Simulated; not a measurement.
# Hg2Se4Ni4, PBE with spin-orbit coupling: a self-consistent calculation at fixed positions

Program: an electronic-structure code (development build), plane waves with its own PAW datasets. The cell is a known structure type with other elements put in, then strained and with its atoms displaced. It was generated, and needn't be a real material.

## Input

Lengths are in Å, energies in eV and positions fractional. Keys for the starting density, mixing and convergence are left out.

```yaml
crystal:
  lattice:
    - [3.695941, -0.031474, -0.001781]
    - [-1.875228, 3.247596, 0.011994]
    - [-0.007134, 0.051356, 15.04799]
  atoms:
    - { symbol: Hg, position: [0.404582, 0.732106, 0.241925] }
    - { symbol: Hg, position: [0.6965, 0.426361, 0.771231] }
    - { symbol: Se, position: [0.299868, 0.667666, 0.598665] }
    - { symbol: Se, position: [0.7413, 0.351491, 0.069125] }
    - { symbol: Se, position: [0.412159, 0.759784, 0.920001] }
    - { symbol: Se, position: [0.656625, 0.296546, 0.415208] }
    - { symbol: Ni, position: [0.995931, 0.960542, 0.16089] }
    - { symbol: Ni, position: [0.994751, 0.968634, 0.660798] }
    - { symbol: Ni, position: [0.953931, 0.885016, 0.327723] }
    - { symbol: Ni, position: [0.970658, 0.95466, 0.840976] }
kpoints:
  mp_grid: { grid: [6, 6, 2], shift: [0.5, 0.0, 0.5] }
magnetization:
  noncollinear: true
  spin_orbit: true
scf:
  occupations: { method: fermi_dirac }
hamiltonian:
  pseudopotentials: { kind: paw_fr }
  xc: pbe
basis:
  ecutwfc: 420
```

## Result

- Free energy: -72941.3036 eV per cell, -7294.1304 eV per atom (its zero depends on the PAW datasets)
- Energy extrapolated to zero smearing: -72941.1764 eV per cell
- Valence electrons: 176
- k-points at the start of the run: 36
- Spin: spinor wavefunctions, with every site's spin moment under 0.01 μB

Electrons near each atom are the smooth valence density's integral over a sphere (radii in Å: Hg 1.40, Se 1.40, Ni 1.38). The spheres may overlap, only waves up to 11 Å⁻¹ are summed, and the values aren't ionic charges.

| Atom | Electrons |
|---|---|
| Hg 1 | 19.03 |
| Hg 2 | 19.19 |
| Se 3 | 15.08 |
| Se 4 | 14.86 |
| Se 5 | 15.08 |
| Se 6 | 14.86 |
| Ni 7 | 17.96 |
| Ni 8 | 17.93 |
| Ni 9 | 18.04 |
| Ni 10 | 18.68 |

Long-wave Fourier components of the smooth valence density, as its integral over the cell times exp(-iG·r), in electrons:

| h k l | d, Å | Re | Im |
|---|---|---|---|
| 0 0 1 | 15.048 | 6.55 | 1.19 |
| 0 0 2 | 7.524 | -37.9 | 2.07 |
| 0 0 3 | 5.016 | -0.21 | 5.05 |
| 0 0 4 | 3.762 | -30.4 | -4.34 |
| 1 -1 0 | 3.232 | 16.4 | -12.5 |
| 0 1 0 | 3.232 | 23.2 | 28.0 |
| 1 0 0 | 3.185 | 20.1 | 16.4 |
| 0 1 1 | 3.164 | 6.26 | -5.37 |
| 1 -1 -1 | 3.163 | -3.19 | -2.19 |
| 1 -1 1 | 3.157 | 2.79 | 7.53 |
| 0 1 -1 | 3.155 | -1.31 | 7.35 |
| 1 0 1 | 3.118 | -0.38 | 9.30 |
| 1 0 -1 | 3.114 | -1.04 | 3.32 |
| 0 0 5 | 3.010 | 11.5 | -12.1 |

This state isn't known to be the ground state.
